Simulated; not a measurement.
# Rh2AgTe4, r2SCAN: a self-consistent calculation at fixed positions

Program: an electronic-structure code (development build), plane waves with its own PAW datasets. The cell is a known structure type with other elements put in, at an estimated volume. It was generated, and needn't be a real material.

## Input

Lengths are in Å, energies in eV and positions fractional. Keys for the starting density, mixing and convergence are left out.

```yaml
crystal:
  lattice:
    - [0.0, 5.851758, 0.0]
    - [5.851758, 0.0, 0.0]
    - [2.925879, 2.925879, -5.850812]
  atoms:
    - { symbol: Rh, position: [0.75, 0.25, 0.5] }
    - { symbol: Ag, position: [0.0, 0.0, 0.0] }
    - { symbol: Te, position: [0.365, 0.405, 0.73] }
    - { symbol: Te, position: [0.595, 0.095, 0.27] }
    - { symbol: Te, position: [0.905, 0.865, 0.73] }
    - { symbol: Te, position: [0.135, 0.635, 0.27] }
    - { symbol: Rh, position: [0.5, 0.5, 0.0] }
kpoints:
  mp_grid: { grid: [4, 4, 3], shift: [0.5, 0.5, 0.5] }
magnetization:
  spin_polarized: false
scf:
  occupations: { method: fermi_dirac, width: 0.018 }
  lower_state_search: "off"
hamiltonian:
  pseudopotentials: { kind: paw }
  xc: r2scan
basis:
  ecutwfc: 500
```

## Result

- Free energy: -48413.4204 eV per cell, -6916.2029 eV per atom (its zero depends on the PAW datasets)
- Energy extrapolated to zero smearing: -48413.4165 eV per cell
- Valence electrons: 117
- k-points at the start of the run: 24
- Spin: not polarised

Electrons near each atom are the smooth valence density's integral over a sphere (radii in Å: Rh 1.40, Ag 1.40, Te 1.40). The spheres may overlap, only waves up to 11 Å⁻¹ are summed, and the values aren't ionic charges.

| Atom | Electrons |
|---|---|
| Rh 1 | 16.20 |
| Ag 2 | 18.29 |
| Te 3 | 14.11 |
| Te 4 | 14.11 |
| Te 5 | 14.11 |
| Te 6 | 14.11 |
| Rh 7 | 16.20 |

Long-wave Fourier components of the smooth valence density, as its integral over the cell times exp(-iG·r), in electrons:

| h k l | d, Å | Re | Im |
|---|---|---|---|
| 0 0 1 | 5.851 | 10.0 | 0.00 |
| 0 1 0 | 5.234 | 1.95 | -9.52 |
| 0 1 1 | 5.234 | 1.94 | 9.52 |
| 1 0 0 | 5.234 | 1.95 | 9.52 |
| 1 0 1 | 5.234 | 1.95 | -9.52 |
| 1 1 1 | 4.138 | 14.3 | 0.00 |
| 1 -1 0 | 4.138 | 14.3 | 0.00 |
| 1 1 0 | 3.378 | 37.1 | 40.1 |
| 1 1 2 | 3.378 | 37.1 | -40.1 |
| 1 -1 1 | 3.378 | 37.1 | 40.1 |
| 1 -1 -1 | 3.378 | 37.1 | -40.1 |
| 0 1 2 | 3.246 | 1.97 | -14.1 |
| 0 1 -1 | 3.246 | 1.97 | 14.1 |
| 1 0 2 | 3.246 | 1.97 | 14.1 |

This state isn't known to be the ground state.
